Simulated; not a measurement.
# Si2Ir2La, r2SCAN: a self-consistent calculation at fixed positions

Program: an electronic-structure code (development build), plane waves with its own PAW datasets. The cell is strained, with displaced atoms. It was generated, and needn't be a real material.

## Input

Lengths are in Å, energies in eV and positions fractional. Keys for the starting density, mixing and convergence are left out.

```yaml
crystal:
  lattice:
    - [0.016227, 4.150445, 0.053545]
    - [4.09168, 0.016227, 0.026394]
    - [2.020919, 2.01632, -5.254798]
  atoms:
    - { symbol: Si, position: [0.425698, 0.422081, 0.19197] }
    - { symbol: Si, position: [0.597176, 0.727755, 0.722639] }
    - { symbol: Ir, position: [0.711587, 0.226826, 0.456648] }
    - { symbol: Ir, position: [0.271199, 0.755966, 0.508139] }
    - { symbol: La, position: [0.035635, 0.046227, 0.985327] }
kpoints:
  mp_grid: { grid: [5, 5, 4], shift: [0.0, 0.0, 0.0] }
magnetization:
  spin_polarized: false
scf:
  occupations: { method: fermi_dirac }
  lower_state_search: "off"
hamiltonian:
  pseudopotentials: { kind: paw }
  xc: r2scan
basis:
  ecutwfc: 500
```

## Result

- Free energy: -31442.5500 eV per cell, -6288.5100 eV per atom (its zero depends on the PAW datasets)
- Energy extrapolated to zero smearing: -31442.5092 eV per cell
- Valence electrons: 53
- k-points at the start of the run: 51
- Spin: not polarised

Electrons near each atom are the smooth valence density's integral over a sphere (radii in Å: Si 1.40, Ir 1.40, La 1.40). The spheres may overlap, only waves up to 11 Å⁻¹ are summed, and the values aren't ionic charges.

| Atom | Electrons |
|---|---|
| Si 1 | 3.82 |
| Si 2 | 4.64 |
| Ir 3 | 16.46 |
| Ir 4 | 16.27 |
| La 5 | 8.28 |

Long-wave Fourier components of the smooth valence density, as its integral over the cell times exp(-iG·r), in electrons:

| h k l | d, Å | Re | Im |
|---|---|---|---|
| 0 0 1 | 5.293 | -19.8 | -2.23 |
| 1 0 0 | 3.897 | -2.20 | -1.32 |
| 0 1 0 | 3.832 | 5.83 | -0.57 |
| 1 0 1 | 3.830 | 11.8 | 0.16 |
| 0 1 1 | 3.800 | -3.63 | -1.49 |
| 1 1 1 | 2.925 | -11.8 | -5.99 |
| 1 -1 0 | 2.902 | -13.9 | 1.05 |
| 1 0 -1 | 2.723 | 4.22 | -1.31 |
| 0 1 -1 | 2.689 | 5.09 | -2.05 |
| 0 1 2 | 2.656 | 10.5 | 1.62 |
| 1 0 2 | 2.655 | -4.22 | -1.93 |
| 0 0 2 | 2.647 | 17.8 | 3.34 |
| 1 1 0 | 2.590 | 18.8 | 0.32 |
| 1 -1 -1 | 2.554 | 20.0 | -1.85 |

This state isn't known to be the ground state.
